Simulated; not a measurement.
# Re2Sc, PBE: a self-consistent calculation at fixed positions

Program: an electronic-structure code (development build), plane waves with its own PAW datasets. The cell is a known structure type with other elements put in, at an estimated volume. It was generated, and needn't be a real material.

## Input

Lengths are in Å, energies in eV and positions fractional. Keys for the starting density, mixing and convergence are left out.

```yaml
crystal:
  lattice:
    - [0.0, 2.91288018, 2.91288018]
    - [2.91288018, 0.0, 2.91288018]
    - [2.91288018, 2.91288018, 0.0]
  atoms:
    - { symbol: Re, position: [0.25, 0.25, 0.25], spin: 2, spin_axis: [1.0, 0.0, 0.0] }
    - { symbol: Re, position: [0.75, 0.75, 0.75], spin: 2, spin_axis: [1.0, 0.0, 0.0] }
    - { symbol: Sc, position: [0.0, 0.0, 0.0] }
kpoints:
  mp_grid: { grid: [5, 5, 5], shift: [0.0, 0.0, 0.0] }
magnetization:
  noncollinear: true
  spin_orbit: false
  spin_spiral: { q: [0.0, 0.0, 0.0] }
scf:
  occupations: { method: fermi_dirac }
hamiltonian:
  pseudopotentials: { kind: paw }
  xc: pbe
basis:
  ecutwfc: 420
```

## Result

- Free energy: -23866.8596 eV per cell, -7955.6199 eV per atom (its zero depends on the PAW datasets)
- Energy extrapolated to zero smearing: -23866.7889 eV per cell
- Valence electrons: 41
- k-points at the start of the run: 10
- Spin: spinor wavefunctions, with every site's spin moment under 0.01 μB

Electrons near each atom are the smooth valence density's integral over a sphere (radii in Å: Re 1.40, Sc 1.40). The spheres may overlap, only waves up to 11 Å⁻¹ are summed, and the values aren't ionic charges.

| Atom | Electrons |
|---|---|
| Re 1 | 13.80 |
| Re 2 | 13.80 |
| Sc 3 | 10.91 |

Long-wave Fourier components of the smooth valence density, as its integral over the cell times exp(-iG·r), in electrons:

| h k l | d, Å | Re | Im |
|---|---|---|---|
| 0 0 1 | 3.364 | 7.07 | 0.00 |
| 0 1 0 | 3.364 | 7.07 | 0.00 |
| 1 0 0 | 3.364 | 7.07 | 0.00 |
| 1 1 1 | 3.364 | 7.07 | 0.00 |
| 0 1 1 | 2.913 | -9.58 | 0.00 |
| 1 0 1 | 2.913 | -9.58 | 0.00 |
| 1 1 0 | 2.913 | -9.58 | 0.00 |
| 0 1 -1 | 2.060 | 13.9 | 0.00 |
| 1 0 -1 | 2.060 | 13.9 | 0.00 |
| 1 1 2 | 2.060 | 13.9 | 0.00 |
| 1 2 1 | 2.060 | 13.9 | 0.00 |
| 1 -1 0 | 2.060 | 13.9 | 0.00 |
| 2 1 1 | 2.060 | 13.9 | 0.00 |
| 0 1 2 | 1.756 | 3.25 | 0.00 |

This state isn't known to be the ground state.
